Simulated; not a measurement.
# CdNi3N, PBE: a self-consistent calculation at fixed positions

Program: an electronic-structure code (development build), plane waves with its own PAW datasets. The cell is strained, with displaced atoms. It was generated, and needn't be a real material.

## Input

Lengths are in Å, energies in eV and positions fractional. Keys for the starting density, mixing and convergence are left out.

```yaml
crystal:
  lattice:
    - [3.911754, 0.001775, 0.046386]
    - [0.001775, 3.878913, 0.107827]
    - [0.046386, 0.107827, 3.855449]
  atoms:
    - { symbol: Cd, position: [0.99498, 0.928386, 0.968299] }
    - { symbol: Ni, position: [0.03015, 0.491681, 0.499326] }
    - { symbol: Ni, position: [0.50516, 0.040961, 0.483824] }
    - { symbol: Ni, position: [0.465744, 0.54332, 0.018229] }
    - { symbol: "N", position: [0.446156, 0.451641, 0.528339] }
kpoints:
  mp_grid: { grid: [5, 5, 5], shift: [0.0, 0.0, 0.0] }
magnetization:
  spin_polarized: false
scf:
  occupations: { method: fermi_dirac }
  lower_state_search: "off"
hamiltonian:
  pseudopotentials: { kind: paw }
  xc: pbe
basis:
  ecutwfc: 420
```

## Result

- Free energy: -26156.1913 eV per cell, -5231.2383 eV per atom (its zero depends on the PAW datasets)
- Energy extrapolated to zero smearing: -26156.1403 eV per cell
- Valence electrons: 79
- k-points at the start of the run: 63
- Spin: not polarised

Electrons near each atom are the smooth valence density's integral over a sphere (radii in Å: Cd 1.40, Ni 1.38, N 1.02). The spheres may overlap, only waves up to 11 Å⁻¹ are summed, and the values aren't ionic charges.

| Atom | Electrons |
|---|---|
| Cd 1 | 19.04 |
| Ni 2 | 18.48 |
| Ni 3 | 18.45 |
| Ni 4 | 18.12 |
| N 5 | 5.37 |

Long-wave Fourier components of the smooth valence density, as its integral over the cell times exp(-iG·r), in electrons:

| h k l | d, Å | Re | Im |
|---|---|---|---|
| 1 0 0 | 3.911 | -3.10 | -6.41 |
| 0 1 0 | 3.874 | -4.68 | 5.03 |
| 0 0 1 | 3.850 | -3.62 | 0.44 |
| 0 1 1 | 2.810 | 1.22 | 16.0 |
| 1 0 1 | 2.777 | 2.54 | 5.42 |
| 1 -1 0 | 2.753 | 0.73 | 1.29 |
| 1 1 0 | 2.752 | 1.25 | 12.5 |
| 1 0 -1 | 2.712 | 2.79 | -3.97 |
| 0 1 -1 | 2.658 | 2.67 | 11.6 |
| 1 1 1 | 2.301 | 40.6 | -0.15 |
| 1 -1 -1 | 2.264 | 38.3 | -1.51 |
| 1 -1 1 | 2.215 | 40.0 | 3.21 |
| 1 1 -1 | 2.182 | 40.8 | -4.17 |
| 2 0 0 | 1.956 | 39.6 | 1.56 |

This state isn't known to be the ground state.
